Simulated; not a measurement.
# Nb3Ni3Si3, PBE: a self-consistent calculation at fixed positions

Program: an electronic-structure code (development build), plane waves with its own PAW datasets. The cell is a known structure type with other elements put in, at an estimated volume. It was generated, and needn't be a real material.

## Input

Lengths are in Å, energies in eV and positions fractional. Keys for the starting density, mixing and convergence are left out.

```yaml
crystal:
  lattice:
    - [6.242117, 0.0, 0.0]
    - [-3.121058, 5.405833, 0.0]
    - [0.0, 0.0, 3.456708]
  atoms:
    - { symbol: Nb, position: [0.589, 0.0, 0.5] }
    - { symbol: Nb, position: [0.411, 0.411, 0.5] }
    - { symbol: Nb, position: [0.0, 0.589, 0.5] }
    - { symbol: Ni, position: [0.242, 0.0, 0.0] }
    - { symbol: Ni, position: [0.758, 0.758, 0.0] }
    - { symbol: Ni, position: [0.0, 0.242, 0.0] }
    - { symbol: Si, position: [0.3333, 0.6667, 0.0] }
    - { symbol: Si, position: [0.6667, 0.3333, 0.0] }
    - { symbol: Si, position: [0.0, 0.0, 0.5] }
kpoints:
  mp_grid: { grid: [4, 4, 5], shift: [0.0, 0.0, 0.5] }
magnetization:
  spin_polarized: false
scf:
  occupations: { method: fermi_dirac }
  lower_state_search: "off"
hamiltonian:
  pseudopotentials: { kind: paw }
  xc: pbe
basis:
  ecutwfc: 420
```

## Result

- Free energy: -33088.9455 eV per cell, -3676.5495 eV per atom (its zero depends on the PAW datasets)
- Energy extrapolated to zero smearing: -33088.8267 eV per cell
- Valence electrons: 105
- k-points at the start of the run: 21
- Spin: not polarised

Electrons near each atom are the smooth valence density's integral over a sphere (radii in Å: Nb 1.40, Ni 1.38, Si 1.40). The spheres may overlap, only waves up to 11 Å⁻¹ are summed, and the values aren't ionic charges.

| Atom | Electrons |
|---|---|
| Nb 1 | 11.55 |
| Nb 2 | 11.54 |
| Nb 3 | 11.55 |
| Ni 4 | 18.23 |
| Ni 5 | 18.23 |
| Ni 6 | 18.23 |
| Si 7 | 4.11 |
| Si 8 | 4.11 |
| Si 9 | 4.29 |

Long-wave Fourier components of the smooth valence density, as the integral over the cell of the density times exp(-iG·r), in electrons:

| h k l | d, Å | Re | Im |
|---|---|---|---|
| 0 1 0 | 5.406 | 10.8 | 0.00 |
| 1 0 0 | 5.406 | 10.8 | 0.00 |
| 1 -1 0 | 5.406 | 10.8 | 0.00 |
| 0 0 1 | 3.457 | 21.5 | 0.00 |
| 1 1 0 | 3.121 | -17.6 | -12.4 |
| 1 -2 0 | 3.121 | -17.6 | -12.4 |
| 2 -1 0 | 3.121 | -17.6 | 12.4 |
| 0 1 1 | 2.912 | 17.3 | 0.00 |
| 0 1 -1 | 2.912 | 17.3 | 0.00 |
| 1 0 1 | 2.912 | 17.3 | 0.00 |
| 1 0 -1 | 2.912 | 17.3 | 0.00 |
| 1 -1 1 | 2.912 | 17.3 | 0.00 |
| 1 -1 -1 | 2.912 | 17.3 | 0.00 |
| 0 2 0 | 2.703 | -1.62 | 0.00 |

This state isn't known to be the ground state. Spin polarisation was switched off, and a magnetic state may lie much lower.
